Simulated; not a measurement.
# Ir3LaSn2, PBE: a self-consistent calculation at fixed positions

Program: an electronic-structure code (development build), plane waves with its own PAW datasets. The cell is a known structure type with other elements put in, then strained and with its atoms displaced. It was generated, and needn't be a real material.

## Input

Lengths are in Å, energies in eV and positions fractional. Keys for the starting density, mixing and convergence are left out.

```yaml
crystal:
  lattice:
    - [5.686315, 0.32036, 0.081644]
    - [-2.565718, 5.079941, -0.094264]
    - [0.057069, -0.043135, 4.256275]
  atoms:
    - { symbol: Ir, position: [0.455192, 0.90618, 0.54896] }
    - { symbol: Ir, position: [0.501444, 0.502346, 0.447272] }
    - { symbol: Ir, position: [0.977393, 0.511836, 0.565455] }
    - { symbol: La, position: [0.033598, 0.039158, 0.875813] }
    - { symbol: Sn, position: [0.37188, 0.60117, 0.981755] }
    - { symbol: Sn, position: [0.699519, 0.350902, 0.041603] }
kpoints:
  mp_grid: { grid: [4, 4, 4], shift: [0.0, 0.5, 0.5] }
magnetization:
  spin_polarized: false
scf:
  occupations: { method: fermi_dirac, width: 0.1227 }
  lower_state_search: "off"
hamiltonian:
  pseudopotentials: { kind: paw }
  xc: pbe
basis:
  ecutwfc: 420
```

## Result

- Free energy: -54102.9299 eV per cell, -9017.1550 eV per atom (its zero depends on the PAW datasets)
- Energy extrapolated to zero smearing: -54102.8231 eV per cell
- Valence electrons: 90
- k-points at the start of the run: 32
- Spin: not polarised

Electrons near each atom are the smooth valence density's integral over a sphere (radii in Å: Ir 1.40, La 1.40, Sn 1.40). The spheres may overlap, only waves up to 11 Å⁻¹ are summed, and the values aren't ionic charges.

| Atom | Electrons |
|---|---|
| Ir 1 | 16.05 |
| Ir 2 | 16.54 |
| Ir 3 | 16.03 |
| La 4 | 8.22 |
| Sn 5 | 12.96 |
| Sn 6 | 12.72 |

Long-wave Fourier components of the smooth valence density, as its integral over the cell times exp(-iG·r), in electrons:

| h k l | d, Å | Re | Im |
|---|---|---|---|
| 1 0 0 | 5.220 | -17.8 | -0.79 |
| 0 1 0 | 5.215 | -25.1 | 4.85 |
| 1 -1 0 | 4.761 | -10.6 | 3.44 |
| 0 0 1 | 4.254 | -11.6 | 7.93 |
| 0 1 -1 | 3.334 | 6.56 | -15.0 |
| 1 0 1 | 3.324 | 8.84 | 10.5 |
| 1 0 -1 | 3.272 | 0.91 | -5.48 |
| 0 1 1 | 3.260 | -1.10 | -3.41 |
| 1 -1 1 | 3.229 | 5.55 | -5.46 |
| 1 1 0 | 3.119 | 13.3 | -12.0 |
| 1 -1 -1 | 3.118 | 11.0 | 6.92 |
| 2 -1 0 | 2.830 | 6.72 | -12.6 |
| 1 -2 0 | 2.828 | 8.45 | 4.18 |
| 2 0 0 | 2.610 | 20.6 | 8.58 |

This state isn't known to be the ground state.
